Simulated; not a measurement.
# Nb6Sn2, PBE with spin-orbit coupling: a self-consistent calculation at fixed positions

Program: an electronic-structure code (development build), plane waves with its own PAW datasets. The cell matches entry 1538679 of the Crystallography Open Database, at 0.966 times its volume per atom.

## Input

Lengths are in Å, energies in eV and positions fractional. Keys for the starting density, mixing and convergence are left out.

```yaml
crystal:
  lattice:
    - [5.22058172, 0.0, 0.0]
    - [0.0, 5.22058172, 0.0]
    - [0.0, 0.0, 5.22058172]
  atoms:
    - { symbol: Nb, position: [0.25, 0.0, 0.5], spin: 1, spin_axis: [0.0, 0.0, 1.0] }
    - { symbol: Nb, position: [0.5, 0.75, 0.0], spin: 1, spin_axis: [0.0, 0.0, 1.0] }
    - { symbol: Nb, position: [0.75, 0.0, 0.5], spin: 1, spin_axis: [0.0, 0.0, 1.0] }
    - { symbol: Nb, position: [0.5, 0.25, 0.0], spin: 1, spin_axis: [0.0, 0.0, 1.0] }
    - { symbol: Nb, position: [0.0, 0.5, 0.75], spin: 1, spin_axis: [0.0, 0.0, 1.0] }
    - { symbol: Nb, position: [0.0, 0.5, 0.25], spin: 1, spin_axis: [0.0, 0.0, 1.0] }
    - { symbol: Sn, position: [0.0, 0.0, 0.0] }
    - { symbol: Sn, position: [0.5, 0.5, 0.5] }
kpoints:
  mp_grid: { grid: [4, 4, 4], shift: [0.0, 0.0, 0.0] }
magnetization:
  noncollinear: true
  spin_orbit: true
scf:
  occupations: { method: fermi_dirac }
hamiltonian:
  pseudopotentials: { kind: paw_fr }
  xc: pbe
basis:
  ecutwfc: 420
```

## Result

- Free energy: -39373.7854 eV per cell, -4921.7232 eV per atom (its zero depends on the PAW datasets)
- Energy extrapolated to zero smearing: -39373.6349 eV per cell
- Valence electrons: 106
- k-points at the start of the run: 18
- Spin: spinor wavefunctions, with every site's spin moment under 0.01 μB

Electrons near each atom are the smooth valence density's integral over a sphere (radii in Å: Nb 1.40, Sn 1.40). The spheres may overlap, only waves up to 11 Å⁻¹ are summed, and the values aren't ionic charges.

| Atom | Electrons |
|---|---|
| Nb 1 | 11.54 |
| Nb 2 | 11.54 |
| Nb 3 | 11.54 |
| Nb 4 | 11.54 |
| Nb 5 | 11.54 |
| Nb 6 | 11.54 |
| Sn 7 | 12.69 |
| Sn 8 | 12.69 |

Long-wave Fourier components of the smooth valence density, as its integral over the cell times exp(-iG·r), in electrons:

| h k l | d, Å | Re | Im |
|---|---|---|---|
| 0 1 1 | 3.692 | 2.46 | 0.00 |
| 0 1 -1 | 3.692 | 2.46 | 0.00 |
| 1 0 1 | 3.692 | 2.46 | 0.00 |
| 1 0 -1 | 3.692 | 2.46 | 0.00 |
| 1 1 0 | 3.692 | 2.46 | 0.00 |
| 1 -1 0 | 3.692 | 2.46 | 0.00 |
| 0 0 2 | 2.610 | 25.8 | 0.00 |
| 0 2 0 | 2.610 | 25.8 | 0.00 |
| 2 0 0 | 2.610 | 25.8 | 0.00 |
| 0 1 2 | 2.335 | 19.3 | 0.00 |
| 0 1 -2 | 2.335 | 19.3 | 0.00 |
| 0 2 1 | 2.335 | -19.3 | 0.00 |
| 0 2 -1 | 2.335 | -19.3 | 0.00 |
| 1 0 2 | 2.335 | -19.3 | 0.00 |

This state isn't known to be the ground state.
